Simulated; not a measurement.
# Cs2YCl5Na, PBE: a self-consistent calculation at fixed positions

Program: an electronic-structure code (development build), plane waves with its own PAW datasets. The cell is a crystal's, with a point defect. It was generated, and needn't be a real material.

## Input

Lengths are in Å, energies in eV and positions fractional. Keys for the starting density, mixing and convergence are left out.

```yaml
crystal:
  lattice:
    - [-0.079449, 5.330066, 5.307627]
    - [5.387365, 0.005413, 5.222765]
    - [5.395146, 5.252985, -0.002367]
  atoms:
    - { symbol: Cs, position: [0.260372, 0.241611, 0.256841] }
    - { symbol: Cs, position: [0.74506, 0.766568, 0.757756] }
    - { symbol: "Y", position: [0.012248, 0.002045, 0.990351] }
    - { symbol: Cl, position: [0.738012, 0.214812, 0.278744] }
    - { symbol: Cl, position: [0.246226, 0.791501, 0.198243] }
    - { symbol: Cl, position: [0.749135, 0.220937, 0.766559] }
    - { symbol: Cl, position: [0.255212, 0.222883, 0.747862] }
    - { symbol: Cl, position: [0.770793, 0.770133, 0.218777] }
    - { symbol: Na, position: [0.475847, 0.50324, 0.525396] }
kpoints:
  mp_grid: { grid: [3, 3, 3], shift: [0.0, 0.0, 0.5] }
magnetization:
  spin_polarized: false
scf:
  occupations: { method: fermi_dirac }
  lower_state_search: "off"
hamiltonian:
  pseudopotentials: { kind: paw }
  xc: pbe
basis:
  ecutwfc: 420
```

## Result

- Free energy: -22090.4671 eV per cell, -2454.4963 eV per atom (its zero depends on the PAW datasets)
- Energy extrapolated to zero smearing: -22090.4205 eV per cell
- Valence electrons: 73
- k-points at the start of the run: 14
- Spin: not polarised

Electrons near each atom are the smooth valence density's integral over a sphere (radii in Å: Cs 1.40, Y 1.40, Cl 1.28, Na 1.40). The spheres may overlap, only waves up to 11 Å⁻¹ are summed, and the values aren't ionic charges.

| Atom | Electrons |
|---|---|
| Cs 1 | 6.68 |
| Cs 2 | 6.68 |
| Y 3 | 9.07 |
| Cl 4 | 6.23 |
| Cl 5 | 6.33 |
| Cl 6 | 6.26 |
| Cl 7 | 6.30 |
| Cl 8 | 6.27 |
| Na 9 | 8.22 |

Long-wave Fourier components of the smooth valence density, as its integral over the cell times exp(-iG·r), in electrons:

| h k l | d, Å | Re | Im |
|---|---|---|---|
| 1 0 0 | 6.244 | 0.38 | 4.17 |
| 0 0 1 | 6.124 | 3.36 | -3.69 |
| 1 1 1 | 6.123 | 2.23 | -5.81 |
| 0 1 0 | 6.112 | 7.48 | -5.89 |
| 0 1 1 | 5.430 | 20.8 | 1.95 |
| 1 0 1 | 5.288 | 10.1 | -1.20 |
| 1 1 0 | 5.265 | 9.36 | 2.91 |
| 1 -1 0 | 3.814 | 17.9 | 0.08 |
| 1 0 -1 | 3.811 | 17.5 | 1.22 |
| 1 1 2 | 3.764 | 17.7 | -2.41 |
| 2 1 1 | 3.760 | 8.47 | -0.45 |
| 1 2 1 | 3.750 | 17.8 | -3.29 |
| 0 1 -1 | 3.703 | 9.27 | 4.47 |
| 1 -1 -1 | 3.289 | 0.40 | -6.88 |

This state isn't known to be the ground state.
